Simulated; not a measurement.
# F2YRb, BLYP: a self-consistent calculation at fixed positions

Program: an electronic-structure code (development build), plane waves with its own PAW datasets. The cell is a known structure type with other elements put in, at an estimated volume. It was generated, and needn't be a real material.

## Input

Lengths are in Å, energies in eV and positions fractional. Keys for the starting density, mixing and convergence are left out.

```yaml
crystal:
  lattice:
    - [1.961597, 3.397582, 0.0]
    - [-1.961597, 3.397582, 0.0]
    - [-1.961597, 1.132524, 7.051187]
  atoms:
    - { symbol: F, position: [0.2345, 0.531, 0.7035] }
    - { symbol: F, position: [0.7655, 0.469, 0.2965] }
    - { symbol: "Y", position: [0.5, 0.0, 0.5] }
    - { symbol: Rb, position: [0.0, 0.0, 0.0] }
kpoints:
  mp_grid: { grid: [5, 6, 3], shift: [0.5, 0.0, 0.0] }
magnetization:
  spin_polarized: false
scf:
  occupations: { method: fermi_dirac }
  lower_state_search: "off"
hamiltonian:
  pseudopotentials: { kind: paw }
  xc: blyp
basis:
  ecutwfc: 420
```

## Result

- Free energy: -8765.7861 eV per cell, -2191.4465 eV per atom (its zero depends on the PAW datasets)
- Energy extrapolated to zero smearing: -8765.7280 eV per cell
- Valence electrons: 34
- k-points at the start of the run: 46
- Spin: not polarised

Electrons near each atom are the smooth valence density's integral over a sphere (radii in Å: F 0.96, Y 1.40, Rb 1.40). The spheres may overlap, only waves up to 11 Å⁻¹ are summed, and the values aren't ionic charges.

| Atom | Electrons |
|---|---|
| F 1 | 6.65 |
| F 2 | 6.65 |
| Y 3 | 8.74 |
| Rb 4 | 7.47 |

Long-wave Fourier components of the smooth valence density, as its integral over the cell times exp(-iG·r), in electrons:

| h k l | d, Å | Re | Im |
|---|---|---|---|
| 0 0 1 | 7.051 | -5.64 | 0.00 |
| 0 0 2 | 3.526 | 1.23 | 0.00 |
| 0 1 1 | 3.355 | 0.06 | 0.00 |
| 1 1 0 | 3.355 | 0.06 | 0.00 |
| 1 0 0 | 3.355 | 0.06 | 0.00 |
| 0 1 0 | 3.235 | -1.00 | 0.00 |
| 1 0 -1 | 3.235 | -1.01 | 0.00 |
| 1 1 1 | 3.235 | -1.01 | 0.00 |
| 0 1 2 | 2.858 | 18.8 | 0.00 |
| 1 1 -1 | 2.858 | 18.8 | 0.00 |
| 1 0 1 | 2.858 | 18.8 | 0.00 |
| 0 1 -1 | 2.649 | 3.64 | 0.00 |
| 1 0 -2 | 2.649 | 3.64 | 0.00 |
| 1 1 2 | 2.649 | 3.64 | 0.00 |

This state isn't known to be the ground state.
